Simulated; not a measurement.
# Ge2Y2Rh2, a composed functional: a self-consistent calculation at fixed positions

Program: an electronic-structure code (development build), plane waves with its own PAW datasets. The cell is a known structure type with other elements put in, then strained and with its atoms displaced. It was generated, and needn't be a real material.

## Input

Lengths are in Å, energies in eV and positions fractional. Keys for the starting density, mixing and convergence are left out.

```yaml
crystal:
  lattice:
    - [2.153415, 3.726393, -0.005143]
    - [-2.085584, 3.687231, -0.052237]
    - [0.074902, -0.052689, 6.837844]
  atoms:
    - { symbol: Ge, position: [0.681811, 0.669143, 0.480598] }
    - { symbol: Ge, position: [0.358322, 0.337917, 0.975823] }
    - { symbol: "Y", position: [0.010152, 0.008499, 0.240526] }
    - { symbol: "Y", position: [0.023872, 0.013146, 0.75703] }
    - { symbol: Rh, position: [0.647382, 0.663687, 0.078757], spin: 1.0 }
    - { symbol: Rh, position: [0.317483, 0.334258, 0.565669], spin: -1.0 }
kpoints:
  mp_grid: { grid: [3, 3, 2], shift: [0, 0, 0] }
magnetization:
  spin_polarized: true
scf:
  occupations: { method: fermi_dirac, width: 0.0235 }
hamiltonian:
  pseudopotentials: { kind: paw }
  xc:
    exchange: hjs_pbesol
    correlation: pbesol
    exx: { coeff: 0.19, omega: 0.278 }
basis:
  ecutwfc: 420
```

## Result

The hybrid ran on the mesh above. Its free energy and density were then corrected to a 5×5×3 mesh, by adding the change that a PBEsol run showed between the two meshes.

- Free energy: -28854.6272 eV per cell, -4809.1045 eV per atom (its zero depends on the PAW datasets)
- Valence electrons: 84
- k-points at the start of the run: 10
- Spin: collinear
- Total spin moment of the cell: about -0.6 μB

Electrons near each atom are the smooth valence density's integral over a sphere (radii in Å: Ge 1.40, Y 1.40, Rh 1.40). The spheres may overlap, only waves up to 11 Å⁻¹ are summed, and the values aren't ionic charges. The spin moments are the program's own, from other spheres that don't overlap.

| Atom | Electrons | Spin moment, μB |
|---|---|---|
| Ge 1 | 13.26 | -0.06 |
| Ge 2 | 13.30 | -0.02 |
| Y 3 | 9.13 | -0.04 |
| Y 4 | 9.06 | -0.04 |
| Rh 5 | 16.61 | -0.05 |
| Rh 6 | 16.54 | -0.09 |

Long-wave Fourier components of the smooth valence density, as its integral over the cell times exp(-iG·r), in electrons:

| h k l | d, Å | Re | Im |
|---|---|---|---|
| 0 0 1 | 6.836 | 0.37 | -0.76 |
| 1 0 0 | 3.709 | -11.0 | -1.40 |
| 1 1 0 | 3.706 | -9.06 | -2.22 |
| 0 1 0 | 3.650 | -10.7 | -0.74 |
| 0 0 2 | 3.418 | 22.5 | -13.3 |
| 1 1 -1 | 3.280 | 16.3 | 0.06 |
| 1 0 1 | 3.276 | 8.13 | 1.60 |
| 0 1 -1 | 3.256 | -10.9 | 0.11 |
| 1 0 -1 | 3.244 | -14.7 | -0.27 |
| 1 1 1 | 3.237 | -5.04 | -1.03 |
| 0 1 1 | 3.184 | 11.3 | 0.56 |
| 1 1 -2 | 2.533 | -19.0 | -1.59 |
| 0 1 -2 | 2.529 | -23.6 | -4.95 |
| 1 0 2 | 2.528 | -22.5 | 5.14 |

This state isn't known to be the ground state.
